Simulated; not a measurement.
# F6PdCs2, PBE: a self-consistent calculation at fixed positions

Program: an electronic-structure code (development build), plane waves with its own PAW datasets. The cell matches entry 1541580 of the Crystallography Open Database, at 1.032 times its volume per atom.

## Input

Lengths are in Å, energies in eV and positions fractional. Keys for the starting density, mixing and convergence are left out.

```yaml
crystal:
  lattice:
    - [0.0, 4.546988, 4.546988]
    - [4.546988, 0.0, 4.546988]
    - [4.546988, 4.546988, 0.0]
  atoms:
    - { symbol: F, position: [0.79, 0.21, 0.21] }
    - { symbol: F, position: [0.21, 0.79, 0.21] }
    - { symbol: F, position: [0.21, 0.79, 0.79] }
    - { symbol: F, position: [0.79, 0.21, 0.79] }
    - { symbol: F, position: [0.21, 0.21, 0.79] }
    - { symbol: F, position: [0.79, 0.79, 0.21] }
    - { symbol: Pd, position: [0.0, 0.0, 0.0] }
    - { symbol: Cs, position: [0.25, 0.25, 0.25] }
    - { symbol: Cs, position: [0.75, 0.75, 0.75] }
kpoints:
  mp_grid: { grid: [4, 4, 4], shift: [0.0, 0.0, 0.0] }
magnetization:
  spin_polarized: false
scf:
  occupations: { method: fermi_dirac }
  lower_state_search: "off"
hamiltonian:
  pseudopotentials: { kind: paw }
  xc: pbe
basis:
  ecutwfc: 420
```

## Result

- Free energy: -23167.2190 eV per cell, -2574.1354 eV per atom (its zero depends on the PAW datasets)
- Energy extrapolated to zero smearing: -23167.2190 eV per cell
- Valence electrons: 78
- k-points at the start of the run: 8
- Spin: not polarised

Electrons near each atom are the smooth valence density's integral over a sphere (radii in Å: F 0.96, Pd 1.40, Cs 1.40). The spheres may overlap, only waves up to 11 Å⁻¹ are summed, and the values aren't ionic charges.

| Atom | Electrons |
|---|---|
| F 1 | 6.68 |
| F 2 | 6.68 |
| F 3 | 6.68 |
| F 4 | 6.68 |
| F 5 | 6.68 |
| F 6 | 6.68 |
| Pd 7 | 18.24 |
| Cs 8 | 6.69 |
| Cs 9 | 6.69 |

Long-wave Fourier components of the smooth valence density, as its integral over the cell times exp(-iG·r), in electrons:

| h k l | d, Å | Re | Im |
|---|---|---|---|
| 0 0 1 | 5.250 | 24.8 | 0.00 |
| 0 1 0 | 5.250 | 24.8 | 0.00 |
| 1 0 0 | 5.250 | 24.8 | 0.00 |
| 1 1 1 | 5.250 | 24.8 | 0.00 |
| 0 1 1 | 4.547 | 17.9 | 0.00 |
| 1 0 1 | 4.547 | 17.9 | 0.00 |
| 1 1 0 | 4.547 | 17.9 | 0.00 |
| 0 1 -1 | 3.215 | 10.2 | 0.00 |
| 1 0 -1 | 3.215 | 10.2 | 0.00 |
| 1 1 2 | 3.215 | 10.2 | 0.00 |
| 1 -1 0 | 3.215 | 10.2 | 0.00 |
| 1 2 1 | 3.215 | 10.2 | 0.00 |
| 2 1 1 | 3.215 | 10.2 | 0.00 |
| 0 1 2 | 2.742 | 8.56 | 0.00 |

This state isn't known to be the ground state.
